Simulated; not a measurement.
# Eu4Si8Al8, a composed functional: a self-consistent calculation at fixed positions

Program: an electronic-structure code (development build), plane waves with its own PAW datasets. The cell is strained, with displaced atoms. It was generated, and needn't be a real material.

## Input

Lengths are in Å, energies in eV and positions fractional. Keys for the starting density, mixing and convergence are left out.

```yaml
crystal:
  lattice:
    - [4.242214, 7.368855, 0.045292]
    - [-4.192823, 7.340339, 0.015455]
    - [0.025902, 0.030446, 7.433249]
  atoms:
    - { symbol: Eu, position: [0.989867, 0.977669, 0.990881] }
    - { symbol: Eu, position: [0.959486, 0.53891, 0.033527] }
    - { symbol: Eu, position: [0.510054, 0.984014, 0.997484] }
    - { symbol: Eu, position: [0.514372, 0.474185, 0.996254] }
    - { symbol: Si, position: [0.157194, 0.126059, 0.274896] }
    - { symbol: Si, position: [0.143325, 0.67026, 0.278874] }
    - { symbol: Si, position: [0.684351, 0.168247, 0.273437] }
    - { symbol: Si, position: [0.681021, 0.676152, 0.292295] }
    - { symbol: Si, position: [0.345791, 0.322488, 0.748119] }
    - { symbol: Si, position: [0.320791, 0.839288, 0.751668] }
    - { symbol: Si, position: [0.832973, 0.363064, 0.789786] }
    - { symbol: Si, position: [0.828149, 0.85029, 0.715269] }
    - { symbol: Al, position: [0.168551, 0.175872, 0.578563] }
    - { symbol: Al, position: [0.120739, 0.69635, 0.670258] }
    - { symbol: Al, position: [0.712235, 0.122095, 0.663926] }
    - { symbol: Al, position: [0.691772, 0.662134, 0.623549] }
    - { symbol: Al, position: [0.30886, 0.349113, 0.359281] }
    - { symbol: Al, position: [0.355043, 0.855013, 0.366691] }
    - { symbol: Al, position: [0.801038, 0.391373, 0.344104] }
    - { symbol: Al, position: [0.874672, 0.857063, 0.3851] }
kpoints:
  mp_grid: { grid: [3, 3, 3], shift: [0.0, 0.5, 0.0] }
magnetization:
  spin_polarized: false
scf:
  occupations: { method: gaussian, width: 0.147 }
  lower_state_search: "off"
hamiltonian:
  pseudopotentials: { kind: paw }
  xc: { exchange: { slater: 0.18, b88: 0.82 }, correlation: vwn5 }
basis:
  ecutwfc: 420
```

## Result

- Free energy: -44758.0786 eV per cell, -2237.9039 eV per atom (its zero depends on the PAW datasets)
- Energy extrapolated to zero smearing: -44757.7502 eV per cell
- Valence electrons: 124
- k-points at the start of the run: 14
- Spin: not polarised

Electrons near each atom are the smooth valence density's integral over a sphere (radii in Å: Eu 1.40, Si 1.40, Al 1.40). The spheres may overlap, only waves up to 11 Å⁻¹ are summed, and the values aren't ionic charges.

| Atom | Electrons |
|---|---|
| Eu 1 | 14.81 |
| Eu 2 | 14.83 |
| Eu 3 | 14.75 |
| Eu 4 | 14.78 |
| Si 5 | 3.56 |
| Si 6 | 3.54 |
| Si 7 | 3.33 |
| Si 8 | 3.72 |
| Si 9 | 3.19 |
| Si 10 | 3.24 |
| Si 11 | 3.29 |
| Si 12 | 4.00 |
| Al 13 | 2.05 |
| Al 14 | 2.20 |
| Al 15 | 2.28 |
| Al 16 | 2.10 |
| Al 17 | 1.94 |
| Al 18 | 2.21 |
| Al 19 | 2.21 |
| Al 20 | 2.40 |

Long-wave Fourier components of the smooth valence density, as its integral over the cell times exp(-iG·r), in electrons:

| h k l | d, Å | Re | Im |
|---|---|---|---|
| 0 0 1 | 7.433 | 45.9 | -1.81 |
| 1 1 0 | 7.354 | -0.66 | 3.42 |
| 1 0 0 | 7.338 | 2.22 | 8.46 |
| 0 1 0 | 7.296 | 1.84 | 6.22 |
| 1 1 1 | 5.249 | -0.08 | 5.95 |
| 1 0 1 | 5.249 | -1.17 | 3.20 |
| 0 1 -1 | 5.212 | -0.88 | -0.92 |
| 1 1 -1 | 5.207 | 3.13 | -0.77 |
| 0 1 1 | 5.202 | -0.30 | 6.12 |
| 1 0 -1 | 5.196 | -1.78 | 9.04 |
| 2 1 0 | 4.251 | 0.22 | 1.29 |
| 1 2 0 | 4.226 | 0.03 | -2.74 |
| 1 -1 0 | 4.217 | 1.81 | -10.0 |
| 0 0 2 | 3.716 | 29.4 | 0.76 |

This state isn't known to be the ground state.
